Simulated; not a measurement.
# GdB6, PBE: a self-consistent calculation at fixed positions

Program: an electronic-structure code (development build), plane waves with its own PAW datasets. The cell is strained, with displaced atoms. It was generated, and needn't be a real material.

## Input

Lengths are in Å, energies in eV and positions fractional. Keys for the starting density, mixing and convergence are left out.

```yaml
crystal:
  lattice:
    - [4.155843, 0.040886, -0.000477]
    - [0.040886, 4.15951, -0.0203]
    - [-0.000477, -0.0203, 4.168219]
  atoms:
    - { symbol: Gd, position: [0.015754, 0.998904, 0.006706] }
    - { symbol: B, position: [0.198361, 0.487638, 0.501638] }
    - { symbol: B, position: [0.495384, 0.206274, 0.492751] }
    - { symbol: B, position: [0.789615, 0.514905, 0.511327] }
    - { symbol: B, position: [0.481696, 0.786359, 0.494272] }
    - { symbol: B, position: [0.50154, 0.492796, 0.188291] }
    - { symbol: B, position: [0.508756, 0.500291, 0.801857] }
kpoints:
  mp_grid: { grid: [4, 4, 4], shift: [0.5, 0.0, 0.0] }
magnetization:
  spin_polarized: false
scf:
  occupations: { method: fermi_dirac }
  lower_state_search: "off"
hamiltonian:
  pseudopotentials: { kind: paw }
  xc: pbe
basis:
  ecutwfc: 420
```

## Result

- Free energy: -10263.8764 eV per cell, -1466.2681 eV per atom (its zero depends on the PAW datasets)
- Energy extrapolated to zero smearing: -10263.4485 eV per cell
- Valence electrons: 36
- k-points at the start of the run: 32
- Spin: not polarised

Electrons near each atom are the smooth valence density's integral over a sphere (radii in Å: Gd 1.40, B 1.15). The spheres may overlap, only waves up to 11 Å⁻¹ are summed, and the values aren't ionic charges.

| Atom | Electrons |
|---|---|
| Gd 1 | 15.76 |
| B 2 | 3.55 |
| B 3 | 3.53 |
| B 4 | 3.59 |
| B 5 | 3.57 |
| B 6 | 3.55 |
| B 7 | 3.64 |

Long-wave Fourier components of the smooth valence density, as its integral over the cell times exp(-iG·r), in electrons:

| h k l | d, Å | Re | Im |
|---|---|---|---|
| 0 0 1 | 4.168 | 6.36 | -0.51 |
| 0 1 0 | 4.159 | 5.99 | 0.06 |
| 1 0 0 | 4.155 | 6.05 | -1.43 |
| 1 1 0 | 2.969 | 11.6 | -1.11 |
| 0 1 -1 | 2.958 | 11.6 | 0.64 |
| 1 0 -1 | 2.943 | 11.5 | -0.50 |
| 1 0 1 | 2.943 | 11.1 | -1.14 |
| 0 1 1 | 2.930 | 11.3 | -0.63 |
| 1 -1 0 | 2.911 | 11.6 | -1.32 |
| 1 1 -1 | 2.426 | 10.3 | -0.38 |
| 1 1 1 | 2.410 | 10.4 | -1.05 |
| 1 -1 1 | 2.394 | 10.0 | -1.20 |
| 1 -1 -1 | 2.379 | 9.92 | -0.57 |
| 0 0 2 | 2.084 | 8.62 | -0.66 |

This state isn't known to be the ground state.
